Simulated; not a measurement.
# Al4Ni4, PBE: a self-consistent calculation at fixed positions

Program: an electronic-structure code (development build), plane waves with its own PAW datasets. The cell is strained, with displaced atoms. It was generated, and needn't be a real material.

## Input

Lengths are in Å, energies in eV and positions fractional. Keys for the starting density, mixing and convergence are left out.

```yaml
crystal:
  lattice:
    - [5.885226, -0.001014, -0.079245]
    - [-0.001014, 5.618913, 0.014333]
    - [-0.039623, 0.007167, 2.942409]
  atoms:
    - { symbol: Al, position: [0.959525, 0.987845, 0.037264] }
    - { symbol: Al, position: [0.012023, 0.470852, 0.83551] }
    - { symbol: Al, position: [0.515207, 0.019676, 0.017963] }
    - { symbol: Al, position: [0.5158, 0.5056, 0.922458] }
    - { symbol: Ni, position: [0.190599, 0.308495, 0.339074] }
    - { symbol: Ni, position: [0.225697, 0.768815, 0.368326] }
    - { symbol: Ni, position: [0.71855, 0.23328, 0.435275] }
    - { symbol: Ni, position: [0.711768, 0.797798, 0.550361] }
kpoints:
  mp_grid: { grid: [3, 3, 6], shift: [0.0, 0.5, 0.0] }
magnetization:
  spin_polarized: false
scf:
  occupations: { method: fermi_dirac }
  lower_state_search: "off"
hamiltonian:
  pseudopotentials: { kind: paw }
  xc: pbe
basis:
  ecutwfc: 420
```

## Result

- Free energy: -25510.4132 eV per cell, -3188.8016 eV per atom (its zero depends on the PAW datasets)
- Energy extrapolated to zero smearing: -25510.3379 eV per cell
- Valence electrons: 84
- k-points at the start of the run: 28
- Spin: not polarised

Electrons near each atom are the smooth valence density's integral over a sphere (radii in Å: Al 1.40, Ni 1.38). The spheres may overlap, only waves up to 11 Å⁻¹ are summed, and the values aren't ionic charges.

| Atom | Electrons |
|---|---|
| Al 1 | 2.79 |
| Al 2 | 3.12 |
| Al 3 | 2.98 |
| Al 4 | 2.43 |
| Ni 5 | 18.17 |
| Ni 6 | 17.84 |
| Ni 7 | 18.25 |
| Ni 8 | 18.22 |

Long-wave Fourier components of the smooth valence density, as its integral over the cell times exp(-iG·r), in electrons:

| h k l | d, Å | Re | Im |
|---|---|---|---|
| 1 0 0 | 5.884 | 1.34 | 1.30 |
| 0 1 0 | 5.619 | 2.67 | -0.04 |
| 1 -1 0 | 4.064 | -5.61 | 13.3 |
| 1 1 0 | 4.063 | -0.76 | 6.37 |
| 2 0 0 | 2.942 | -45.4 | -25.0 |
| 0 0 1 | 2.942 | -39.9 | -22.2 |
| 0 2 0 | 2.809 | -44.8 | 16.9 |
| 1 0 -1 | 2.660 | 19.6 | -3.05 |
| 0 1 1 | 2.611 | -12.8 | 0.81 |
| 2 -1 0 | 2.607 | 0.91 | 3.09 |
| 2 1 0 | 2.606 | -6.28 | -1.93 |
| 1 0 1 | 2.603 | -16.8 | -13.6 |
| 0 1 -1 | 2.601 | 6.29 | -5.17 |
| 1 -2 0 | 2.535 | -6.81 | -3.84 |

This state isn't known to be the ground state.
